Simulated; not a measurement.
# P2Se6Fe, r2SCAN: a self-consistent calculation at fixed positions

Program: an electronic-structure code (development build), plane waves with its own PAW datasets. The system is an isolated atom, molecule or cluster in a periodic box.

## Input

Lengths are in Å, energies in eV and positions fractional. Keys for the starting density, mixing and convergence are left out.

```yaml
crystal:
  lattice:
    - [14.616702, 0.0, 0.0]
    - [0.0, 15.170776, 0.0]
    - [0.0, 0.0, 14.022609]
  atoms:
    - { symbol: P, position: [0.555390373, 0.49030544, 0.549280663] }
    - { symbol: Se, position: [0.67973592, 0.493270708, 0.470121518] }
    - { symbol: Se, position: [0.509720986, 0.621279021, 0.600702995] }
    - { symbol: Se, position: [0.55691453, 0.395331815, 0.666167372] }
    - { symbol: P, position: [0.445993007, 0.442360057, 0.451761644] }
    - { symbol: Se, position: [0.507444062, 0.308567252, 0.398009668] }
    - { symbol: Se, position: [0.32026408, 0.439308495, 0.549618119] }
    - { symbol: Se, position: [0.441318261, 0.552105605, 0.333832628] }
    - { symbol: Fe, position: [0.449989145, 0.691432748, 0.43849701] }
kpoints:
  mp_grid: { grid: [1, 1, 1], shift: [0.0, 0.0, 0.0] }
magnetization:
  spin_polarized: false
scf:
  occupations: { method: fermi_dirac, width: 0.017 }
  lower_state_search: "off"
hamiltonian:
  pseudopotentials: { kind: paw }
  xc: r2scan
basis:
  ecutwfc: 500
```

## Result

- Free energy: -38865.1054 eV per cell, -4318.3450 eV per atom (its zero depends on the PAW datasets)
- Energy extrapolated to zero smearing: -38865.0881 eV per cell
- Valence electrons: 122
- k-points at the start of the run: 1
- Spin: not polarised

Electrons near each atom are the smooth valence density's integral over a sphere (radii in Å: P 1.39, Se 1.40, Fe 1.40). The spheres may overlap, only waves up to 11 Å⁻¹ are summed, and the values aren't ionic charges.

| Atom | Electrons |
|---|---|
| P 1 | 5.16 |
| Se 2 | 14.98 |
| Se 3 | 14.97 |
| Se 4 | 14.92 |
| P 5 | 4.66 |
| Se 6 | 14.77 |
| Se 7 | 14.81 |
| Se 8 | 14.88 |
| Fe 9 | 14.90 |

Long-wave Fourier components of the smooth valence density, as its integral over the cell times exp(-iG·r), in electrons:

| h k l | d, Å | Re | Im |
|---|---|---|---|
| 0 1 0 | 15.171 | -89.8 | -2.56 |
| 1 0 0 | 14.617 | -97.9 | -3.19 |
| 0 0 1 | 14.023 | -94.7 | -3.97 |
| 1 1 0 | 10.526 | 72.5 | -0.30 |
| 1 -1 0 | 10.526 | 63.7 | 1.58 |
| 0 1 1 | 10.297 | 73.2 | -0.71 |
| 0 1 -1 | 10.297 | 65.1 | 0.77 |
| 1 0 1 | 10.119 | 68.0 | 7.28 |
| 1 0 -1 | 10.119 | 78.8 | -2.03 |
| 1 1 1 | 8.418 | -50.4 | 0.79 |
| 1 1 -1 | 8.418 | -52.9 | 5.68 |
| 1 -1 1 | 8.418 | -42.6 | -0.27 |
| 1 -1 -1 | 8.418 | -53.5 | -5.65 |
| 0 2 0 | 7.585 | 27.3 | 5.16 |

This state isn't known to be the ground state.
